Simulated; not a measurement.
# Lu3B6Co9, PBE: a self-consistent calculation at fixed positions

Program: an electronic-structure code (development build), plane waves with its own PAW datasets. The cell is a slab in vacuum. It was generated, and needn't be a real material.

## Input

Lengths are in Å, energies in eV and positions fractional. Keys for the starting density, mixing and convergence are left out.

```yaml
crystal:
  lattice:
    - [5.075797, 0.0, 0.0]
    - [-0.080427, -2.97759, 0.0]
    - [0.0, 0.0, 22.661633]
  atoms:
    - { symbol: Lu, position: [0.614592, 0.020725, 0.160503] }
    - { symbol: Lu, position: [0.149034, 0.088412, 0.337864] }
    - { symbol: Lu, position: [0.685312, 0.1329, 0.527064] }
    - { symbol: B, position: [0.5628, 0.029309, 0.023413] }
    - { symbol: B, position: [0.084818, 0.069438, 0.21041] }
    - { symbol: B, position: [0.619788, 0.102911, 0.392123] }
    - { symbol: B, position: [0.11435, 0.036032, 0.0878] }
    - { symbol: B, position: [0.615078, 0.052858, 0.277452] }
    - { symbol: B, position: [0.152135, 0.073125, 0.464657] }
    - { symbol: Co, position: [0.834779, 0.529465, 0.062008] }
    - { symbol: Co, position: [0.368363, 0.581232, 0.245473] }
    - { symbol: Co, position: [0.903156, 0.564707, 0.430159] }
    - { symbol: Co, position: [0.143837, 0.513213, 0.152879] }
    - { symbol: Co, position: [0.60743, 0.610731, 0.343345] }
    - { symbol: Co, position: [0.181843, 0.601724, 0.526942] }
    - { symbol: Co, position: [0.33337, 0.537992, 0.060467] }
    - { symbol: Co, position: [0.885162, 0.485905, 0.244024] }
    - { symbol: Co, position: [0.406574, 0.583669, 0.429191] }
kpoints:
  mp_grid: { grid: [4, 6, 1], shift: [0.0, 0.0, 0.0] }
magnetization:
  spin_polarized: false
scf:
  occupations: { method: fermi_dirac }
  lower_state_search: "off"
hamiltonian:
  pseudopotentials: { kind: paw }
  xc: pbe
basis:
  ecutwfc: 420
```

## Result

- Free energy: -91269.8135 eV per cell, -5070.5452 eV per atom (its zero depends on the PAW datasets)
- Energy extrapolated to zero smearing: -91269.5859 eV per cell
- Valence electrons: 246
- k-points at the start of the run: 14
- Spin: not polarised

Electrons near each atom are the smooth valence density's integral over a sphere (radii in Å: Lu 1.40, B 1.15, Co 1.39). The spheres may overlap, only waves up to 11 Å⁻¹ are summed, and the values aren't ionic charges.

| Atom | Electrons |
|---|---|
| Lu 1 | 23.13 |
| Lu 2 | 23.11 |
| Lu 3 | 22.95 |
| B 4 | 2.50 |
| B 5 | 3.42 |
| B 6 | 3.42 |
| B 7 | 3.09 |
| B 8 | 3.08 |
| B 9 | 3.01 |
| Co 10 | 16.88 |
| Co 11 | 17.39 |
| Co 12 | 17.19 |
| Co 13 | 17.59 |
| Co 14 | 17.90 |
| Co 15 | 16.78 |
| Co 16 | 17.38 |
| Co 17 | 17.59 |
| Co 18 | 17.53 |

Long-wave Fourier components of the smooth valence density, as its integral over the cell times exp(-iG·r), in electrons:

| h k l | d, Å | Re | Im |
|---|---|---|---|
| 0 0 1 | 22.662 | -38.2 | -134 |
| 0 0 2 | 11.331 | 18.8 | -13.4 |
| 0 0 3 | 7.554 | -31.3 | -24.9 |
| 0 0 4 | 5.665 | 8.27 | -21.4 |
| 1 0 0 | 5.074 | -7.39 | -1.40 |
| 1 0 1 | 4.951 | -6.86 | 1.68 |
| 1 0 -1 | 4.951 | 5.59 | -5.36 |
| 1 0 2 | 4.631 | 6.24 | 9.47 |
| 1 0 -2 | 4.631 | -8.05 | 4.36 |
| 0 0 5 | 4.532 | -13.0 | 8.46 |
| 1 0 3 | 4.212 | -0.32 | -10.5 |
| 1 0 -3 | 4.212 | 6.42 | -11.6 |
| 1 0 4 | 3.780 | -2.44 | 2.26 |
| 1 0 -4 | 3.780 | 7.49 | 9.15 |

This state isn't known to be the ground state.
